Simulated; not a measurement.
# B2Lu, r2SCAN0: a self-consistent calculation at fixed positions

Program: an electronic-structure code (development build), plane waves with its own PAW datasets. The cell is strained, with displaced atoms. It was generated, and needn't be a real material.

## Input

Lengths are in Å, energies in eV and positions fractional. Keys for the starting density, mixing and convergence are left out.

```yaml
crystal:
  lattice:
    - [3.341731, -0.028219, -0.053176]
    - [-1.695304, 2.793722, 0.050013]
    - [-0.060747, 0.0309, 3.829824]
  atoms:
    - { symbol: B, position: [0.332204, 0.657093, 0.496908] }
    - { symbol: B, position: [0.710148, 0.310963, 0.463515] }
    - { symbol: Lu, position: [0.973451, 0.9276, 0.981153] }
kpoints:
  mp_grid: { grid: [4, 5, 3], shift: [0, 0, 0] }
magnetization:
  spin_polarized: false
scf:
  occupations: { method: fermi_dirac }
hamiltonian:
  pseudopotentials: { kind: paw }
  xc: r2scan0
basis:
  ecutwfc: 500
```

## Result

The hybrid ran on the mesh above. Its free energy and density were then corrected to a 6×6×5 mesh, by adding the change that an r2SCAN run showed between the two meshes.

- Free energy: -15053.9468 eV per cell, -5017.9823 eV per atom (its zero depends on the PAW datasets)
- Valence electrons: 31
- k-points at the start of the run: 31
- Spin: not polarised

Electrons near each atom are the smooth valence density's integral over a sphere (radii in Å: B 1.15, Lu 1.40). The spheres may overlap, only waves up to 11 Å⁻¹ are summed, and the values aren't ionic charges.

| Atom | Electrons |
|---|---|
| B 1 | 3.00 |
| B 2 | 3.02 |
| Lu 3 | 23.10 |

Long-wave Fourier components of the smooth valence density, as the integral over the cell of the density times exp(-iG·r), in electrons:

| h k l | d, Å | Re | Im |
|---|---|---|---|
| 0 0 1 | 3.828 | 15.6 | 1.83 |
| 1 -1 0 | 2.885 | 14.4 | -4.37 |
| 1 0 0 | 2.842 | 15.4 | 2.91 |
| 0 1 0 | 2.779 | 13.6 | 7.11 |
| 1 -1 -1 | 2.344 | 14.5 | -6.18 |
| 1 0 -1 | 2.302 | 14.7 | 0.57 |
| 0 1 1 | 2.266 | 12.4 | 7.78 |
| 1 -1 1 | 2.265 | 14.7 | -2.47 |
| 1 0 1 | 2.262 | 14.2 | 3.94 |
| 0 1 -1 | 2.232 | 14.0 | 4.56 |
| 0 0 2 | 1.914 | 12.3 | 2.98 |
| 2 -1 0 | 1.670 | 10.2 | -1.32 |
| 1 -2 0 | 1.632 | 7.39 | -6.66 |
| 1 -1 -2 | 1.622 | 8.21 | -4.77 |

This state isn't known to be the ground state.
